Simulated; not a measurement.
# Rh3BEr, r2SCAN: a self-consistent calculation at fixed positions

Program: an electronic-structure code (development build), plane waves with its own PAW datasets. The cell is a known structure type with other elements put in, then strained and with its atoms displaced. It was generated, and needn't be a real material.

## Input

Lengths are in Å, energies in eV and positions fractional. Keys for the starting density, mixing and convergence are left out.

```yaml
crystal:
  lattice:
    - [4.157825, 0.015303, 0.008265]
    - [0.015303, 4.128181, -0.008419]
    - [0.008265, -0.008419, 4.232089]
  atoms:
    - { symbol: Rh, position: [0.976758, 0.539236, 0.461833] }
    - { symbol: Rh, position: [0.557616, 0.03343, 0.469526] }
    - { symbol: Rh, position: [0.526141, 0.424111, 0.020334] }
    - { symbol: B, position: [0.478116, 0.566089, 0.495814] }
    - { symbol: Er, position: [0.00417, 0.006081, 0.9766] }
kpoints:
  mp_grid: { grid: [4, 4, 4], shift: [0.5, 0.0, 0.0] }
magnetization:
  spin_polarized: true
scf:
  occupations: { method: cold, width: 0.1916 }
hamiltonian:
  pseudopotentials: { kind: paw }
  xc: r2scan
basis:
  ecutwfc: 500
```

## Result

- Free energy: -31504.9297 eV per cell, -6300.9859 eV per atom (its zero depends on the PAW datasets)
- Energy extrapolated to zero smearing: -31504.9280 eV per cell
- Valence electrons: 76
- k-points at the start of the run: 32
- Spin: collinear
- Total spin moment of the cell: about 3.2 μB

Electrons near each atom are the smooth valence density's integral over a sphere (radii in Å: Rh 1.40, B 1.15, Er 1.40). The spheres may overlap, only waves up to 11 Å⁻¹ are summed, and the values aren't ionic charges. The spin moments are the program's own, from other spheres that don't overlap.

| Atom | Electrons | Spin moment, μB |
|---|---|---|
| Rh 1 | 16.60 | 0.07 |
| Rh 2 | 16.69 | 0.05 |
| Rh 3 | 16.59 | 0.09 |
| B 4 | 3.37 | -0.01 |
| Er 5 | 20.02 | 2.95 |

Long-wave Fourier components of the smooth valence density, as its integral over the cell times exp(-iG·r), in electrons:

| h k l | d, Å | Re | Im |
|---|---|---|---|
| 0 0 1 | 4.232 | 2.27 | -4.96 |
| 1 0 0 | 4.158 | 2.86 | 8.09 |
| 0 1 0 | 4.128 | 3.69 | -5.45 |
| 1 0 1 | 2.972 | 5.90 | -0.78 |
| 0 1 -1 | 2.961 | 6.04 | -10.1 |
| 1 0 -1 | 2.960 | 3.18 | -6.49 |
| 0 1 1 | 2.949 | 5.37 | -2.52 |
| 1 1 0 | 2.940 | 6.07 | 8.75 |
| 1 -1 0 | 2.919 | 3.53 | -7.81 |
| 1 1 -1 | 2.415 | 33.2 | -7.39 |
| 1 1 1 | 2.415 | 36.3 | 0.82 |
| 1 -1 1 | 2.409 | 32.9 | 0.82 |
| 1 -1 -1 | 2.396 | 35.1 | -7.82 |
| 0 0 2 | 2.116 | 31.0 | 7.29 |

This state isn't known to be the ground state. An open f shell has many self-consistent states, and a run often ends in a higher one.
